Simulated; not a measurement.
# CeRh2S8SbZn2SiLa, r2SCAN: a self-consistent calculation at fixed positions

Program: an electronic-structure code (development build), plane waves with its own PAW datasets. The cell is a stack of two films. It was generated, and needn't be a real material.

## Input

Lengths are in Å, energies in eV and positions fractional. Keys for the starting density, mixing and convergence are left out.

```yaml
crystal:
  lattice:
    - [6.684592, 0.035719, 0.02932]
    - [-2.583508, -5.524081, 0.048542]
    - [0.047996, -0.118729, 11.009108]
  atoms:
    - { symbol: Ce, position: [0.50744, 0.977416, 0.379961] }
    - { symbol: Rh, position: [0.580564, 0.927128, 0.027405] }
    - { symbol: Rh, position: [0.854526, 0.632256, 0.260637] }
    - { symbol: S, position: [0.61028, 0.326491, 0.131202] }
    - { symbol: S, position: [0.274689, 0.69269, 0.179513] }
    - { symbol: S, position: [0.014645, 0.045179, 0.329878] }
    - { symbol: S, position: [0.605757, 0.470387, 0.453018] }
    - { symbol: Sb, position: [0.215467, 0.29042, 0.147348] }
    - { symbol: Zn, position: [0.369639, 0.029895, 0.79494] }
    - { symbol: Zn, position: [0.183403, 0.408288, 0.558108] }
    - { symbol: Si, position: [0.981577, 0.339167, 0.913446] }
    - { symbol: La, position: [0.812335, 0.728865, 0.67452] }
    - { symbol: S, position: [0.709578, 0.924933, 0.852735] }
    - { symbol: S, position: [0.097241, 0.59382, 0.729188] }
    - { symbol: S, position: [0.511003, 0.348414, 0.620446] }
    - { symbol: S, position: [0.350091, 0.259218, 0.977095] }
kpoints:
  mp_grid: { grid: [3, 3, 2], shift: [0.5, 0.5, 0.5] }
magnetization:
  spin_polarized: false
scf:
  occupations: { method: fermi_dirac }
  lower_state_search: standard
hamiltonian:
  pseudopotentials: { kind: paw }
  xc: r2scan
basis:
  ecutwfc: 500
```

## Result

- Free energy: -46720.3354 eV per cell, -2920.0210 eV per atom (its zero depends on the PAW datasets)
- Energy extrapolated to zero smearing: -46720.0649 eV per cell
- Valence electrons: 148
- k-points at the start of the run: 9
- Spin: not polarised

Electrons near each atom are the smooth valence density's integral over a sphere (radii in Å: Ce 1.40, Rh 1.40, S 1.32, Sb 1.40, Zn 1.40, Si 1.40, La 1.40). The spheres may overlap, only waves up to 11 Å⁻¹ are summed, and the values aren't ionic charges.

| Atom | Electrons |
|---|---|
| Ce 1 | 9.16 |
| Rh 2 | 16.28 |
| Rh 3 | 16.05 |
| S 4 | 5.37 |
| S 5 | 5.41 |
| S 6 | 5.28 |
| S 7 | 5.63 |
| Sb 8 | 13.43 |
| Zn 9 | 10.97 |
| Zn 10 | 11.05 |
| Si 11 | 2.84 |
| La 12 | 8.52 |
| S 13 | 5.68 |
| S 14 | 5.49 |
| S 15 | 5.83 |
| S 16 | 5.60 |

Long-wave Fourier components of the smooth valence density, as its integral over the cell times exp(-iG·r), in electrons:

| h k l | d, Å | Re | Im |
|---|---|---|---|
| 0 0 1 | 11.007 | 8.93 | -13.1 |
| 1 0 0 | 6.039 | -15.6 | -3.37 |
| 0 1 0 | 5.509 | 0.82 | -1.37 |
| 0 0 2 | 5.503 | -11.0 | -13.3 |
| 1 -1 0 | 5.376 | 3.28 | -2.16 |
| 1 0 1 | 5.333 | -6.95 | -5.74 |
| 1 0 -1 | 5.257 | -18.3 | 4.36 |
| 0 1 1 | 4.970 | 20.9 | 4.82 |
| 0 1 -1 | 4.884 | 20.3 | -10.2 |
| 1 -1 -1 | 4.842 | -5.52 | 15.7 |
| 1 -1 1 | 4.819 | -8.85 | 3.42 |
| 1 0 2 | 4.103 | -32.7 | -6.78 |
| 1 0 -2 | 4.034 | -8.67 | 1.32 |
| 0 1 2 | 3.937 | -4.61 | 8.07 |

This state isn't known to be the ground state.
